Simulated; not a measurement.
# Lu2Sr2Cu2Hg6, LDA with spin-orbit coupling: a self-consistent calculation at fixed positions

Program: an electronic-structure code (development build), plane waves with its own PAW datasets. The cell is a known structure type with other elements put in, then strained and with its atoms displaced. It was generated, and needn't be a real material.

## Input

Lengths are in Å, energies in eV and positions fractional. Keys for the starting density, mixing and convergence are left out.

```yaml
crystal:
  lattice:
    - [3.972038, 0.001561, 0.003082]
    - [1.983434, -6.592027, -0.023112]
    - [-0.007895, -0.038152, -10.199625]
  atoms:
    - { symbol: Lu, position: [0.018321, 0.013876, 0.013591] }
    - { symbol: Lu, position: [0.991724, 0.995789, 0.502914] }
    - { symbol: Sr, position: [0.744136, 0.500196, 0.739925] }
    - { symbol: Sr, position: [0.280695, 0.474006, 0.254902] }
    - { symbol: Cu, position: [0.426342, 0.084195, 0.748387] }
    - { symbol: Cu, position: [0.497907, 0.912246, 0.270438] }
    - { symbol: Hg, position: [0.349765, 0.283246, 0.936731] }
    - { symbol: Hg, position: [0.639447, 0.724196, 0.443153] }
    - { symbol: Hg, position: [0.616548, 0.705841, 0.054544] }
    - { symbol: Hg, position: [0.349679, 0.28586, 0.542026] }
    - { symbol: Hg, position: [0.071887, 0.844722, 0.744045] }
    - { symbol: Hg, position: [0.88054, 0.165325, 0.249365] }
kpoints:
  mp_grid: { grid: [5, 3, 2], shift: [0.0, 0.5, 0.0] }
magnetization:
  noncollinear: true
  spin_orbit: true
scf:
  occupations: { method: fermi_dirac }
hamiltonian:
  pseudopotentials: { kind: paw_fr }
  xc: lda
basis:
  ecutwfc: 420
```

## Result

- Free energy: -130390.7765 eV per cell, -10865.8980 eV per atom (its zero depends on the PAW datasets)
- Energy extrapolated to zero smearing: -130390.6834 eV per cell
- Valence electrons: 228
- k-points at the start of the run: 16
- Spin: spinor wavefunctions, with every site's spin moment under 0.01 μB

Electrons near each atom are the smooth valence density's integral over a sphere (radii in Å: Lu 1.40, Sr 1.40, Cu 1.40, Hg 1.40). The spheres may overlap, only waves up to 11 Å⁻¹ are summed, and the values aren't ionic charges.

| Atom | Electrons |
|---|---|
| Lu 1 | 23.06 |
| Lu 2 | 23.14 |
| Sr 3 | 8.12 |
| Sr 4 | 8.18 |
| Cu 5 | 18.85 |
| Cu 6 | 19.03 |
| Hg 7 | 18.83 |
| Hg 8 | 18.97 |
| Hg 9 | 18.72 |
| Hg 10 | 18.80 |
| Hg 11 | 18.87 |
| Hg 12 | 18.95 |

Long-wave Fourier components of the smooth valence density, as its integral over the cell times exp(-iG·r), in electrons:

| h k l | d, Å | Re | Im |
|---|---|---|---|
| 0 0 1 | 10.199 | -4.88 | -2.21 |
| 0 1 0 | 6.593 | 63.3 | -3.05 |
| 0 1 1 | 5.556 | 6.44 | -3.90 |
| 0 1 -1 | 5.518 | -12.9 | -3.63 |
| 0 0 2 | 5.100 | 12.7 | 1.59 |
| 0 1 2 | 4.048 | -1.53 | -0.88 |
| 0 1 -2 | 4.019 | -3.31 | 0.43 |
| 1 0 0 | 3.804 | -6.71 | -7.57 |
| 1 1 0 | 3.802 | 0.36 | -9.04 |
| 1 0 -1 | 3.568 | -25.4 | -8.58 |
| 1 1 1 | 3.564 | -20.5 | -12.7 |
| 1 1 -1 | 3.562 | 28.7 | -1.05 |
| 1 0 1 | 3.560 | 26.3 | 1.13 |
| 0 0 3 | 3.400 | 4.48 | -5.88 |

This state isn't known to be the ground state.
